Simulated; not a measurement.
# SrGaHB, PBE: a self-consistent calculation at fixed positions

Program: an electronic-structure code (development build), plane waves with its own PAW datasets. The cell is a known structure type with other elements put in, then strained and with its atoms displaced. It was generated, and needn't be a real material.

## Input

Lengths are in Å, energies in eV and positions fractional. Keys for the starting density, mixing and convergence are left out.

```yaml
crystal:
  lattice:
    - [2.097299, 3.499129, -0.005308]
    - [-2.006126, 3.446491, 0.050764]
    - [-0.066975, 0.031348, 4.872109]
  atoms:
    - { symbol: Sr, position: [0.027646, 0.996229, 0.994178] }
    - { symbol: Ga, position: [0.639844, 0.692115, 0.546454] }
    - { symbol: H, position: [0.648896, 0.680157, 0.905365] }
    - { symbol: B, position: [0.336022, 0.327814, 0.468889] }
kpoints:
  mp_grid: { grid: [5, 5, 4], shift: [0.0, 0.0, 0.0] }
magnetization:
  spin_polarized: false
scf:
  occupations: { method: gaussian, width: 0.0106 }
  lower_state_search: "off"
hamiltonian:
  pseudopotentials: { kind: paw }
  xc: pbe
basis:
  ecutwfc: 420
```

## Result

- Free energy: -7498.4906 eV per cell, -1874.6226 eV per atom (its zero depends on the PAW datasets)
- Energy extrapolated to zero smearing: -7498.4904 eV per cell
- Valence electrons: 27
- k-points at the start of the run: 51
- Spin: not polarised

Electrons near each atom are the smooth valence density's integral over a sphere (radii in Å: Sr 1.40, Ga 1.40, H 0.66, B 1.15). The spheres may overlap, only waves up to 11 Å⁻¹ are summed, and the values aren't ionic charges.

| Atom | Electrons |
|---|---|
| Sr 1 | 8.07 |
| Ga 2 | 12.11 |
| H 3 | 0.68 |
| B 4 | 2.38 |

Long-wave Fourier components of the smooth valence density, as its integral over the cell times exp(-iG·r), in electrons:

| h k l | d, Å | Re | Im |
|---|---|---|---|
| 0 0 1 | 4.870 | -5.09 | 3.47 |
| 1 0 0 | 3.572 | -2.24 | 5.77 |
| 0 1 0 | 3.491 | 0.81 | 8.47 |
| 1 1 0 | 3.472 | -0.71 | -8.55 |
| 1 0 -1 | 2.905 | 12.6 | -4.20 |
| 0 1 1 | 2.879 | 4.76 | -7.02 |
| 1 0 1 | 2.857 | 7.49 | -7.32 |
| 1 1 1 | 2.845 | 11.5 | 4.00 |
| 1 1 -1 | 2.809 | 5.89 | 6.30 |
| 0 1 -1 | 2.798 | 10.4 | -5.38 |
| 0 0 2 | 2.435 | 11.1 | -3.25 |
| 1 -1 0 | 2.051 | 9.94 | 1.84 |
| 2 1 0 | 2.039 | 10.1 | 0.53 |
| 1 0 -2 | 2.028 | -4.42 | 1.62 |

This state isn't known to be the ground state.
